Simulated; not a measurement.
# Ho2Lu2Cu2Te6, r2SCAN: a self-consistent calculation at fixed positions

Program: an electronic-structure code (development build), plane waves with its own PAW datasets. The cell is a known structure type with other elements put in, then strained and with its atoms displaced. It was generated, and needn't be a real material.

## Input

Lengths are in Å, energies in eV and positions fractional. Keys for the starting density, mixing and convergence are left out.

```yaml
crystal:
  lattice:
    - [4.124643, -0.07724, 0.086958]
    - [2.190832, -7.114486, 0.042506]
    - [-0.225155, -0.001514, -10.476665]
  atoms:
    - { symbol: Ho, position: [0.801425, 0.466035, 0.750421] }
    - { symbol: Ho, position: [0.246117, 0.547606, 0.262771] }
    - { symbol: Lu, position: [0.031517, 0.004681, 0.999317] }
    - { symbol: Lu, position: [0.98116, 0.994133, 0.511953] }
    - { symbol: Cu, position: [0.485436, 0.082903, 0.730456] }
    - { symbol: Cu, position: [0.533364, 0.95157, 0.251863] }
    - { symbol: Te, position: [0.122632, 0.817565, 0.759063] }
    - { symbol: Te, position: [0.907528, 0.116428, 0.232407] }
    - { symbol: Te, position: [0.318214, 0.308708, 0.943229] }
    - { symbol: Te, position: [0.627965, 0.702367, 0.450992] }
    - { symbol: Te, position: [0.61334, 0.72833, 0.053342] }
    - { symbol: Te, position: [0.29667, 0.267607, 0.566536] }
kpoints:
  mp_grid: { grid: [5, 3, 2], shift: [0.0, 0.5, 0.0] }
magnetization:
  spin_polarized: false
scf:
  occupations: { method: fermi_dirac }
  lower_state_search: standard
hamiltonian:
  pseudopotentials: { kind: paw }
  xc: r2scan
basis:
  ecutwfc: 500
```

## Result

- Free energy: -107386.4678 eV per cell, -8948.8723 eV per atom (its zero depends on the PAW datasets)
- Energy extrapolated to zero smearing: -107386.0473 eV per cell
- Valence electrons: 226
- k-points at the start of the run: 16
- Spin: not polarised

Electrons near each atom are the smooth valence density's integral over a sphere (radii in Å: Ho 1.40, Lu 1.40, Cu 1.40, Te 1.40). The spheres may overlap, only waves up to 11 Å⁻¹ are summed, and the values aren't ionic charges.

| Atom | Electrons |
|---|---|
| Ho 1 | 18.96 |
| Ho 2 | 18.88 |
| Lu 3 | 23.09 |
| Lu 4 | 22.95 |
| Cu 5 | 18.84 |
| Cu 6 | 18.90 |
| Te 7 | 14.33 |
| Te 8 | 14.53 |
| Te 9 | 14.30 |
| Te 10 | 14.32 |
| Te 11 | 14.37 |
| Te 12 | 14.55 |

Long-wave Fourier components of the smooth valence density, as its integral over the cell times exp(-iG·r), in electrons:

| h k l | d, Å | Re | Im |
|---|---|---|---|
| 0 0 1 | 10.470 | -1.18 | 3.79 |
| 0 1 0 | 7.072 | 45.6 | 1.99 |
| 0 1 1 | 5.864 | 19.6 | -5.78 |
| 0 1 -1 | 5.856 | -20.3 | 4.97 |
| 0 0 2 | 5.235 | -12.1 | -7.07 |
| 0 1 2 | 4.210 | 13.4 | -11.8 |
| 0 1 -2 | 4.205 | 26.3 | 13.9 |
| 1 1 0 | 3.995 | 1.96 | -1.30 |
| 1 0 0 | 3.917 | 5.33 | -7.85 |
| 1 1 -1 | 3.784 | -0.70 | 1.50 |
| 1 0 -1 | 3.719 | 0.14 | -11.8 |
| 1 1 1 | 3.683 | 10.1 | -12.1 |
| 1 0 1 | 3.620 | 2.62 | 1.92 |
| 0 2 0 | 3.536 | 40.3 | -8.53 |

This state isn't known to be the ground state.
